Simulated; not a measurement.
# N3Zn3Li3, PBE: a self-consistent calculation at fixed positions

Program: an electronic-structure code (development build), plane waves with its own PAW datasets. The cell is a slab in vacuum. It was generated, and needn't be a real material.

## Input

Lengths are in Å, energies in eV and positions fractional. Keys for the starting density, mixing and convergence are left out.

```yaml
crystal:
  lattice:
    - [3.495861, 0.0, 0.0]
    - [1.74341, -3.014629, 0.0]
    - [0.0, 0.0, 19.251252]
  atoms:
    - { symbol: "N", position: [0.902634, 0.937775, 0.037255] }
    - { symbol: "N", position: [0.62543, 0.743998, 0.164364] }
    - { symbol: "N", position: [0.231139, 0.390137, 0.314021] }
    - { symbol: Zn, position: [0.011378, 0.982859, 0.112882] }
    - { symbol: Zn, position: [0.528013, 0.69446, 0.279034] }
    - { symbol: Zn, position: [0.34182, 0.210224, 0.417226] }
    - { symbol: Li, position: [0.598472, 0.577193, 0.042886] }
    - { symbol: Li, position: [0.335348, 0.218222, 0.198367] }
    - { symbol: Li, position: [0.883051, 0.098648, 0.369796] }
kpoints:
  mp_grid: { grid: [6, 6, 1], shift: [0.5, 0.5, 0.0] }
magnetization:
  spin_polarized: false
scf:
  occupations: { method: fermi_dirac }
  lower_state_search: "off"
hamiltonian:
  pseudopotentials: { kind: paw }
  xc: pbe
basis:
  ecutwfc: 420
```

## Result

- Free energy: -11716.6281 eV per cell, -1301.8476 eV per atom (its zero depends on the PAW datasets)
- Energy extrapolated to zero smearing: -11716.5264 eV per cell
- Valence electrons: 60
- k-points at the start of the run: 18
- Spin: not polarised

Electrons near each atom are the smooth valence density's integral over a sphere (radii in Å: N 1.02, Zn 1.40, Li 1.40). The spheres may overlap, only waves up to 11 Å⁻¹ are summed, and the values aren't ionic charges.

| Atom | Electrons |
|---|---|
| N 1 | 4.95 |
| N 2 | 4.74 |
| N 3 | 4.79 |
| Zn 4 | 12.68 |
| Zn 5 | 11.57 |
| Zn 6 | 11.25 |
| Li 7 | 3.55 |
| Li 8 | 4.35 |
| Li 9 | 3.70 |

Long-wave Fourier components of the smooth valence density, as its integral over the cell times exp(-iG·r), in electrons:

| h k l | d, Å | Re | Im |
|---|---|---|---|
| 0 0 1 | 19.251 | 3.78 | -41.0 |
| 0 0 2 | 9.626 | -4.49 | -0.64 |
| 0 0 3 | 6.417 | 4.71 | -14.4 |
| 0 0 4 | 4.813 | -7.60 | -5.27 |
| 0 0 5 | 3.850 | -4.46 | -5.53 |
| 0 0 6 | 3.208 | -8.57 | 9.14 |
| 1 0 0 | 3.026 | -4.91 | -4.42 |
| 1 1 0 | 3.022 | -0.35 | -3.38 |
| 0 1 0 | 3.015 | 8.23 | 1.16 |
| 1 0 1 | 2.990 | 7.07 | 15.9 |
| 1 0 -1 | 2.990 | 13.8 | 3.13 |
| 1 1 1 | 2.986 | 7.80 | -0.38 |
| 1 1 -1 | 2.986 | 19.1 | -2.66 |
| 0 1 1 | 2.978 | 9.71 | 8.23 |

This state isn't known to be the ground state.
